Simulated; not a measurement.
# N2Nb2, a composed functional: a self-consistent calculation at fixed positions

Program: an electronic-structure code (development build), plane waves with its own PAW datasets. The cell matches entry 1539168 of the Crystallography Open Database, at 1.046 times its volume per atom.

## Input

Lengths are in Å, energies in eV and positions fractional. Keys for the starting density, mixing and convergence are left out.

```yaml
crystal:
  lattice:
    - [3.011913, 0.0, 0.0]
    - [-1.505956, 2.608396, 0.0]
    - [0.0, 0.0, 5.621831]
  atoms:
    - { symbol: "N", position: [0.0, 0.0, 0.0], spin: 0.0 }
    - { symbol: "N", position: [0.0, 0.0, 0.5], spin: 0.0 }
    - { symbol: Nb, position: [0.3333, 0.6667, 0.25], spin: 1.0 }
    - { symbol: Nb, position: [0.6666, 0.3333, 0.75], spin: 1.0 }
kpoints:
  mp_grid: { grid: [4, 4, 2], shift: [0, 0, 0] }
magnetization:
  spin_polarized: true
scf:
  occupations: { method: fermi_dirac }
hamiltonian:
  pseudopotentials: { kind: paw }
  xc:
    exchange: hjs_pbesol
    correlation: pbesol
    exx: { coeff: 0.269, omega: 0.181 }
basis:
  ecutwfc: 420
```

## Result

The hybrid ran on the mesh above. Its free energy and density were then corrected to a 7×7×3 mesh, by adding the change that a PBEsol run showed between the two meshes.

- Free energy: -9794.6353 eV per cell, -2448.6588 eV per atom (its zero depends on the PAW datasets)
- Valence electrons: 36
- k-points at the start of the run: 14
- Spin: collinear, with every site's spin moment under 0.01 μB

Electrons near each atom are the smooth valence density's integral over a sphere (radii in Å: N 1.02, Nb 1.40). The spheres may overlap, only waves up to 11 Å⁻¹ are summed, and the values aren't ionic charges.

| Atom | Electrons |
|---|---|
| N 1 | 5.02 |
| N 2 | 5.02 |
| Nb 3 | 11.58 |
| Nb 4 | 11.58 |

Long-wave Fourier components of the smooth valence density, as its integral over the cell times exp(-iG·r), in electrons:

| h k l | d, Å | Re | Im |
|---|---|---|---|
| 0 0 2 | 2.811 | -6.23 | 0.00 |
| 0 1 0 | 2.608 | 0.31 | 0.00 |
| 1 -1 0 | 2.608 | 0.30 | 0.00 |
| 1 0 0 | 2.608 | 0.30 | 0.00 |
| 0 1 1 | 2.366 | 8.41 | 0.00 |
| 0 1 -1 | 2.366 | -8.41 | 0.00 |
| 1 -1 1 | 2.366 | 8.40 | 0.00 |
| 1 -1 -1 | 2.366 | -8.40 | 0.00 |
| 1 0 1 | 2.366 | -8.40 | 0.00 |
| 1 0 -1 | 2.366 | 8.40 | 0.00 |
| 0 1 2 | 1.912 | 7.18 | 0.00 |
| 0 1 -2 | 1.912 | 7.18 | 0.00 |
| 1 -1 2 | 1.912 | 7.18 | 0.00 |
| 1 -1 -2 | 1.912 | 7.18 | 0.00 |

This state isn't known to be the ground state.
